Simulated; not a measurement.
# Pd2Si2La, PBE: a self-consistent calculation at fixed positions

Program: an electronic-structure code (development build), plane waves with its own PAW datasets. The cell matches entry 1539730 of the Crystallography Open Database, at 0.974 times its volume per atom.

## Input

Lengths are in Å, energies in eV and positions fractional. Keys for the starting density, mixing and convergence are left out.

```yaml
crystal:
  lattice:
    - [0.0, 4.240928, 0.0]
    - [4.240928, 0.0, 0.0]
    - [2.120464, 2.120464, -4.905957]
  atoms:
    - { symbol: Pd, position: [0.75, 0.25, 0.5] }
    - { symbol: Pd, position: [0.25, 0.75, 0.5] }
    - { symbol: Si, position: [0.375, 0.375, 0.25] }
    - { symbol: Si, position: [0.625, 0.625, 0.75] }
    - { symbol: La, position: [0.0, 0.0, 0.0] }
kpoints:
  mp_grid: { grid: [5, 5, 4], shift: [0.5, 0.5, 0.5] }
magnetization:
  spin_polarized: false
scf:
  occupations: { method: fermi_dirac, width: 0.0229 }
  lower_state_search: "off"
hamiltonian:
  pseudopotentials: { kind: paw }
  xc: pbe
basis:
  ecutwfc: 420
```

## Result

- Free energy: -21471.9612 eV per cell, -4294.3922 eV per atom (its zero depends on the PAW datasets)
- Energy extrapolated to zero smearing: -21471.9590 eV per cell
- Valence electrons: 55
- k-points at the start of the run: 30
- Spin: not polarised

Electrons near each atom are the smooth valence density's integral over a sphere (radii in Å: Pd 1.40, Si 1.40, La 1.40). The spheres may overlap, only waves up to 11 Å⁻¹ are summed, and the values aren't ionic charges.

| Atom | Electrons |
|---|---|
| Pd 1 | 17.58 |
| Pd 2 | 17.58 |
| Si 3 | 3.67 |
| Si 4 | 3.67 |
| La 5 | 8.25 |

Long-wave Fourier components of the smooth valence density, as its integral over the cell times exp(-iG·r), in electrons:

| h k l | d, Å | Re | Im |
|---|---|---|---|
| 0 0 1 | 4.906 | -23.0 | 0.00 |
| 0 1 0 | 3.893 | 3.10 | 0.00 |
| 0 1 1 | 3.893 | 3.10 | 0.00 |
| 1 0 0 | 3.893 | 3.10 | 0.00 |
| 1 0 1 | 3.893 | 3.10 | 0.00 |
| 1 1 1 | 2.999 | -17.2 | 0.00 |
| 1 -1 0 | 2.999 | -17.2 | 0.00 |
| 0 1 2 | 2.590 | 3.85 | 0.00 |
| 0 1 -1 | 2.590 | 3.86 | 0.00 |
| 1 0 2 | 2.590 | 3.85 | 0.00 |
| 1 0 -1 | 2.590 | 3.86 | 0.00 |
| 1 1 0 | 2.559 | 23.0 | 0.00 |
| 1 1 2 | 2.559 | 23.0 | 0.00 |
| 1 -1 1 | 2.559 | 23.0 | 0.00 |

This state isn't known to be the ground state.
